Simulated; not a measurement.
# Ho4Au4Ge4, PBE +U: a self-consistent calculation at fixed positions

Program: an electronic-structure code (development build), plane waves with its own PAW datasets. The cell matches entry 1510163 of the Crystallography Open Database, at 1.004 times its volume per atom.

## Input

Lengths are in Å, energies in eV and positions fractional. Keys for the starting density, mixing and convergence are left out.

```yaml
crystal:
  lattice:
    - [4.40632909, 0.0, 7.24135782]
    - [-2.20316455, 3.81599513, 0.0]
    - [4.40632909, 0.0, -7.24135782]
  atoms:
    - { symbol: Ho, position: [0.4814, 0.0, 0.5186], spin: 4.0 }
    - { symbol: Ho, position: [0.9814, 0.0, 0.0186], spin: -4.0 }
    - { symbol: Ho, position: [0.2314, 0.0, 0.7686], spin: 4.0 }
    - { symbol: Ho, position: [0.7314, 0.0, 0.2686], spin: -4.0 }
    - { symbol: Au, position: [0.29165, 0.6667, 0.04165] }
    - { symbol: Au, position: [0.79165, 0.6667, 0.54165] }
    - { symbol: Au, position: [0.2083, 0.3333, 0.4583] }
    - { symbol: Au, position: [0.7083, 0.3333, 0.9583] }
    - { symbol: Ge, position: [0.0019, 0.6667, 0.3314] }
    - { symbol: Ge, position: [0.5019, 0.6667, 0.8314] }
    - { symbol: Ge, position: [0.41855, 0.3333, 0.24805] }
    - { symbol: Ge, position: [0.91855, 0.3333, 0.74805] }
kpoints:
  mp_grid: { grid: [3, 5, 3], shift: [0.0, 0.0, 0.0] }
magnetization:
  spin_polarized: true
scf:
  occupations: { method: fermi_dirac }
hamiltonian:
  pseudopotentials: { kind: paw }
  xc: pbe
  hubbard:
    projectors: all-electron-ortho-atomic
    sites: [{ species: Ho, l: f, u_eff: 6.68 }]
basis:
  ecutwfc: 420
```

## Result

- Free energy: -115061.3687 eV per cell, -9588.4474 eV per atom (its zero depends on the PAW datasets)
- Energy extrapolated to zero smearing: -115061.3296 eV per cell
- Valence electrons: 216
- k-points at the start of the run: 23
- Spin: collinear

Electrons near each atom are the smooth valence density's integral over a sphere (radii in Å: Ho 1.40, Au 1.40, Ge 1.40). The spheres may overlap, only waves up to 11 Å⁻¹ are summed, and the values aren't ionic charges. The spin moments are the program's own, from other spheres that don't overlap.

| Atom | Electrons | Spin moment, μB |
|---|---|---|
| Ho 1 | 18.78 | 4.04 |
| Ho 2 | 18.78 | -4.04 |
| Ho 3 | 18.79 | 4.04 |
| Ho 4 | 18.79 | -4.04 |
| Au 5 | 18.09 | 0.00 |
| Au 6 | 18.09 | 0.00 |
| Au 7 | 18.09 | 0.00 |
| Au 8 | 18.09 | 0.00 |
| Ge 9 | 13.15 | 0.00 |
| Ge 10 | 13.15 | 0.00 |
| Ge 11 | 13.15 | 0.00 |
| Ge 12 | 13.15 | 0.00 |

Long-wave Fourier components of the smooth valence density, as its integral over the cell times exp(-iG·r), in electrons:

| h k l | d, Å | Re | Im |
|---|---|---|---|
| 0 1 0 | 3.816 | 12.0 | 0.00 |
| 1 -1 1 | 3.816 | 12.0 | -0.02 |
| 1 0 1 | 3.816 | 12.0 | -0.02 |
| 2 0 -2 | 3.621 | -23.4 | -8.87 |
| 1 1 -1 | 3.376 | 13.2 | -17.2 |
| 1 -1 -1 | 3.376 | -13.2 | 17.2 |
| 0 1 -2 | 3.376 | -13.2 | 17.2 |
| 2 -1 0 | 3.376 | 13.2 | -17.2 |
| 2 0 0 | 3.376 | -13.2 | 17.2 |
| 0 0 2 | 3.376 | 13.2 | 17.2 |
| 2 1 -2 | 2.627 | 73.1 | 36.8 |
| 2 -1 -2 | 2.627 | 73.1 | 36.8 |
| 1 1 -3 | 2.627 | 73.1 | 36.8 |
| 3 -1 -1 | 2.627 | 73.1 | 36.8 |

This state isn't known to be the ground state. An open f shell has many self-consistent states, and a run often ends in a higher one.
